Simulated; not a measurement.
# Tl4Zr2Se6, a composed functional: a self-consistent calculation at fixed positions

Program: an electronic-structure code (development build), plane waves with its own PAW datasets. The cell is a known structure type with other elements put in, then strained and with its atoms displaced. It was generated, and needn't be a real material.

## Input

Lengths are in Å, energies in eV and positions fractional. Keys for the starting density, mixing and convergence are left out.

```yaml
crystal:
  lattice:
    - [8.275903, 0.00342, -0.009778]
    - [0.001627, 3.986028, 0.0128]
    - [-1.410358, 0.034058, 10.619467]
  atoms:
    - { symbol: Tl, position: [0.083922, 0.27742, 0.658777] }
    - { symbol: Tl, position: [0.944653, 0.780307, 0.332779] }
    - { symbol: Tl, position: [0.739141, 0.262687, 0.015425] }
    - { symbol: Tl, position: [0.251799, 0.764748, 0.000211] }
    - { symbol: Zr, position: [0.429514, 0.215995, 0.332174] }
    - { symbol: Zr, position: [0.591574, 0.719036, 0.663925] }
    - { symbol: Se, position: [0.126564, 0.226209, 0.203976] }
    - { symbol: Se, position: [0.878473, 0.754697, 0.813907] }
    - { symbol: Se, position: [0.455611, 0.256081, 0.777765] }
    - { symbol: Se, position: [0.538108, 0.765452, 0.215324] }
    - { symbol: Se, position: [0.682278, 0.266998, 0.511757] }
    - { symbol: Se, position: [0.320522, 0.762018, 0.482889] }
kpoints:
  mp_grid: { grid: [3, 5, 2], shift: [0.5, 0.5, 0.5] }
magnetization:
  spin_polarized: false
scf:
  occupations: { method: fermi_dirac, width: 0.0919 }
  lower_state_search: "off"
hamiltonian:
  pseudopotentials: { kind: paw }
  xc: { exchange: { slater: 0.62, b88: 0.38 }, correlation: lyp }
basis:
  ecutwfc: 420
```

## Result

- Free energy: -85381.5119 eV per cell, -7115.1260 eV per atom (its zero depends on the PAW datasets)
- Energy extrapolated to zero smearing: -85381.5095 eV per cell
- Valence electrons: 172
- k-points at the start of the run: 15
- Spin: not polarised

Electrons near each atom are the smooth valence density's integral over a sphere (radii in Å: Tl 1.40, Zr 1.40, Se 1.40). The spheres may overlap, only waves up to 11 Å⁻¹ are summed, and the values aren't ionic charges.

| Atom | Electrons |
|---|---|
| Tl 1 | 11.14 |
| Tl 2 | 11.18 |
| Tl 3 | 11.13 |
| Tl 4 | 11.14 |
| Zr 5 | 10.06 |
| Zr 6 | 9.96 |
| Se 7 | 14.99 |
| Se 8 | 14.92 |
| Se 9 | 15.06 |
| Se 10 | 15.15 |
| Se 11 | 15.12 |
| Se 12 | 15.08 |

Long-wave Fourier components of the smooth valence density, as its integral over the cell times exp(-iG·r), in electrons:

| h k l | d, Å | Re | Im |
|---|---|---|---|
| 0 0 1 | 10.618 | -13.9 | -2.63 |
| 1 0 0 | 8.203 | -18.7 | -1.51 |
| 1 0 -1 | 6.953 | 25.4 | 1.39 |
| 1 0 1 | 6.110 | -2.42 | 1.16 |
| 0 0 2 | 5.309 | -17.8 | -0.43 |
| 1 0 -2 | 4.754 | -0.07 | -0.36 |
| 1 0 2 | 4.209 | -6.41 | 4.64 |
| 2 0 0 | 4.101 | 7.57 | -2.90 |
| 2 0 -1 | 4.009 | 5.83 | 4.25 |
| 0 1 0 | 3.986 | 3.03 | 0.10 |
| 0 1 1 | 3.740 | 5.71 | -6.28 |
| 0 1 -1 | 3.724 | -3.12 | 10.5 |
| 2 0 1 | 3.666 | -17.8 | -0.26 |
| 1 1 0 | 3.587 | 2.60 | -2.69 |

This state isn't known to be the ground state.
